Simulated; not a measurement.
# F6NaBiCs2, a composed functional: a self-consistent calculation at fixed positions

Program: an electronic-structure code (development build), plane waves with its own PAW datasets. The cell is strained, with displaced atoms. It was generated, and needn't be a real material.

## Input

Lengths are in Å, energies in eV and positions fractional. Keys for the starting density, mixing and convergence are left out.

```yaml
crystal:
  lattice:
    - [-0.013459, 4.475301, 4.491709]
    - [4.496149, -0.013529, 4.491779]
    - [4.481088, 4.46031, 0.001531]
  atoms:
    - { symbol: F, position: [0.761678, 0.234391, 0.223602] }
    - { symbol: F, position: [0.216665, 0.747775, 0.256594] }
    - { symbol: F, position: [0.228377, 0.75955, 0.749207] }
    - { symbol: F, position: [0.749436, 0.238799, 0.779308] }
    - { symbol: F, position: [0.230756, 0.261568, 0.753173] }
    - { symbol: F, position: [0.774563, 0.760497, 0.231152] }
    - { symbol: Na, position: [0.511487, 0.509859, 0.505306] }
    - { symbol: Bi, position: [0.990342, 0.017681, 0.002075] }
    - { symbol: Cs, position: [0.261262, 0.239273, 0.238393] }
    - { symbol: Cs, position: [0.749447, 0.736724, 0.759201] }
kpoints:
  mp_grid: { grid: [4, 4, 4], shift: [0.0, 0.5, 0.5] }
magnetization:
  spin_polarized: false
scf:
  occupations: { method: fermi_dirac }
  lower_state_search: "off"
hamiltonian:
  pseudopotentials: { kind: paw }
  xc: { exchange: r2scan, correlation: pbe }
basis:
  ecutwfc: 500
```

## Result

- Free energy: -30137.4651 eV per cell, -3013.7465 eV per atom (its zero depends on the PAW datasets)
- Energy extrapolated to zero smearing: -30137.4651 eV per cell
- Valence electrons: 84
- k-points at the start of the run: 32
- Spin: not polarised

Electrons near each atom are the smooth valence density's integral over a sphere (radii in Å: F 0.96, Na 1.40, Bi 1.40, Cs 1.40). The spheres may overlap, only waves up to 11 Å⁻¹ are summed, and the values aren't ionic charges.

| Atom | Electrons |
|---|---|
| F 1 | 6.82 |
| F 2 | 6.77 |
| F 3 | 6.76 |
| F 4 | 6.80 |
| F 5 | 6.77 |
| F 6 | 6.78 |
| Na 7 | 8.34 |
| Bi 8 | 13.05 |
| Cs 9 | 6.71 |
| Cs 10 | 6.71 |

Long-wave Fourier components of the smooth valence density, as its integral over the cell times exp(-iG·r), in electrons:

| h k l | d, Å | Re | Im |
|---|---|---|---|
| 0 1 0 | 5.192 | 4.84 | -0.63 |
| 1 0 0 | 5.192 | 7.74 | 1.24 |
| 1 1 1 | 5.171 | 6.96 | 0.74 |
| 0 0 1 | 5.169 | 7.29 | 0.26 |
| 0 1 1 | 4.495 | 20.6 | -5.38 |
| 1 1 0 | 4.491 | 20.4 | 1.65 |
| 1 0 1 | 4.474 | 20.6 | 1.97 |
| 1 -1 0 | 3.181 | 10.4 | 0.31 |
| 1 2 1 | 3.178 | 10.2 | -1.80 |
| 1 0 -1 | 3.177 | 10.5 | 3.88 |
| 2 1 1 | 3.170 | 10.7 | -0.64 |
| 0 1 -1 | 3.169 | 10.5 | -1.74 |
| 1 1 2 | 3.161 | 10.8 | -3.09 |
| 0 2 1 | 2.714 | -3.07 | -0.89 |

This state isn't known to be the ground state.
